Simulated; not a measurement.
# Ga2Na6As4, BLYP: a self-consistent calculation at fixed positions

Program: an electronic-structure code (development build), plane waves with its own PAW datasets. The cell is a known structure type with other elements put in, then strained and with its atoms displaced. It was generated, and needn't be a real material.

## Input

Lengths are in Å, energies in eV and positions fractional. Keys for the starting density, mixing and convergence are left out.

```yaml
crystal:
  lattice:
    - [-0.077933, 0.010859, 6.244296]
    - [6.314974, 0.038366, -0.079824]
    - [3.238645, 7.186279, -3.149828]
  atoms:
    - { symbol: Ga, position: [0.739732, 0.520584, 0.00455] }
    - { symbol: Ga, position: [0.252571, 0.484435, 0.99693] }
    - { symbol: Na, position: [0.252487, 0.027671, 0.989797] }
    - { symbol: Na, position: [0.759683, 0.95571, 0.035588] }
    - { symbol: As, position: [0.605645, 0.595473, 0.221099] }
    - { symbol: As, position: [0.419666, 0.393968, 0.793862] }
    - { symbol: As, position: [0.941861, 0.795712, 0.819543] }
    - { symbol: As, position: [0.075559, 0.234469, 0.180509] }
    - { symbol: Na, position: [0.814625, 0.466876, 0.641503] }
    - { symbol: Na, position: [0.187845, 0.567274, 0.355437] }
    - { symbol: Na, position: [0.682268, 0.064871, 0.350638] }
    - { symbol: Na, position: [0.292786, 0.900228, 0.658296] }
kpoints:
  mp_grid: { grid: [3, 3, 3], shift: [0.0, 0.5, 0.0] }
magnetization:
  spin_polarized: false
scf:
  occupations: { method: fermi_dirac, width: 0.0451 }
  lower_state_search: "off"
hamiltonian:
  pseudopotentials: { kind: paw }
  xc: blyp
basis:
  ecutwfc: 420
```

## Result

- Free energy: -35993.4910 eV per cell, -2999.4576 eV per atom (its zero depends on the PAW datasets)
- Energy extrapolated to zero smearing: -35993.4910 eV per cell
- Valence electrons: 140
- k-points at the start of the run: 14
- Spin: not polarised

Electrons near each atom are the smooth valence density's integral over a sphere (radii in Å: Ga 1.40, Na 1.40, As 1.40). The spheres may overlap, only waves up to 11 Å⁻¹ are summed, and the values aren't ionic charges.

| Atom | Electrons |
|---|---|
| Ga 1 | 12.27 |
| Ga 2 | 12.30 |
| Na 3 | 8.46 |
| Na 4 | 8.45 |
| As 5 | 14.17 |
| As 6 | 14.17 |
| As 7 | 14.24 |
| As 8 | 14.28 |
| Na 9 | 8.22 |
| Na 10 | 8.21 |
| Na 11 | 8.19 |
| Na 12 | 8.23 |

Long-wave Fourier components of the smooth valence density, as its integral over the cell times exp(-iG·r), in electrons:

| h k l | d, Å | Re | Im |
|---|---|---|---|
| 0 0 1 | 7.172 | 38.8 | -1.55 |
| 0 1 1 | 5.804 | -18.9 | -0.52 |
| 0 1 0 | 5.753 | -25.1 | 3.12 |
| 1 0 0 | 5.732 | 2.44 | -0.07 |
| 1 0 -1 | 5.716 | -4.21 | -1.73 |
| 1 -1 -1 | 4.496 | -6.90 | -0.88 |
| 1 1 0 | 4.384 | -0.28 | 0.99 |
| 0 1 2 | 3.834 | -1.77 | -0.34 |
| 1 -1 -2 | 3.820 | -16.0 | 0.97 |
| 1 0 1 | 3.803 | 10.5 | -0.66 |
| 1 -1 0 | 3.799 | 22.9 | -2.86 |
| 0 1 -1 | 3.790 | 2.11 | -2.28 |
| 1 0 -2 | 3.789 | -0.15 | 2.33 |
| 1 1 1 | 3.759 | -22.6 | 5.64 |

This state isn't known to be the ground state.
